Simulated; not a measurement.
# Mn2Sr2P2, a composed functional: a self-consistent calculation at fixed positions

Program: an electronic-structure code (development build), plane waves with its own PAW datasets. The cell is a known structure type with other elements put in, at an estimated volume. It was generated, and needn't be a real material.

## Input

Lengths are in Å, energies in eV and positions fractional. Keys for the starting density, mixing and convergence are left out.

```yaml
crystal:
  lattice:
    - [4.387673, 0.0, 0.0]
    - [0.0, 4.387673, 0.0]
    - [0.0, 0.0, 7.498932]
  atoms:
    - { symbol: Mn, position: [0.0, 0.0, 0.0] }
    - { symbol: Mn, position: [0.5, 0.5, 0.0] }
    - { symbol: Sr, position: [0.5, 0.0, 0.6665] }
    - { symbol: Sr, position: [0.0, 0.5, 0.3335] }
    - { symbol: P, position: [0.5, 0.0, 0.2056] }
    - { symbol: P, position: [0.0, 0.5, 0.7944] }
kpoints:
  mp_grid: { grid: [3, 3, 1], shift: [0, 0, 0] }
magnetization:
  spin_polarized: false
scf:
  occupations: { method: gaussian, width: 0.0351 }
hamiltonian:
  pseudopotentials: { kind: paw }
  xc: { exchange: pbesol, correlation: pbesol, exx: { coeff: 0.425 } }
basis:
  ecutwfc: 420
```

## Result

The hybrid ran on the mesh above. Its free energy and density were then corrected to a 4×4×3 mesh, by adding the change that a PBEsol run showed between the two meshes.

- Free energy: -16301.0488 eV per cell, -2716.8415 eV per atom (its zero depends on the PAW datasets)
- Valence electrons: 60
- k-points at the start of the run: 3
- Spin: not polarised

Electrons near each atom are the smooth valence density's integral over a sphere (radii in Å: Mn 1.40, Sr 1.40, P 1.39). The spheres may overlap, only waves up to 11 Å⁻¹ are summed, and the values aren't ionic charges.

| Atom | Electrons |
|---|---|
| Mn 1 | 14.14 |
| Mn 2 | 14.14 |
| Sr 3 | 8.01 |
| Sr 4 | 8.01 |
| P 5 | 4.42 |
| P 6 | 4.42 |

Long-wave Fourier components of the smooth valence density, as its integral over the cell times exp(-iG·r), in electrons:

| h k l | d, Å | Re | Im |
|---|---|---|---|
| 0 0 1 | 7.499 | 22.0 | 0.00 |
| 0 1 1 | 3.787 | 0.00 | 4.77 |
| 0 1 -1 | 3.787 | 0.00 | -4.77 |
| 1 0 1 | 3.787 | 0.00 | -4.77 |
| 1 0 -1 | 3.787 | 0.00 | 4.77 |
| 0 0 2 | 3.749 | 13.1 | 0.00 |
| 1 1 0 | 3.103 | 7.69 | 0.00 |
| 1 -1 0 | 3.103 | 7.69 | 0.00 |
| 1 1 1 | 2.867 | 23.8 | 0.00 |
| 1 1 -1 | 2.867 | 23.8 | 0.00 |
| 1 -1 1 | 2.867 | 23.8 | 0.00 |
| 1 -1 -1 | 2.867 | 23.8 | 0.00 |
| 0 1 2 | 2.850 | 0.00 | -9.06 |
| 0 1 -2 | 2.850 | 0.00 | 9.06 |

This state isn't known to be the ground state.
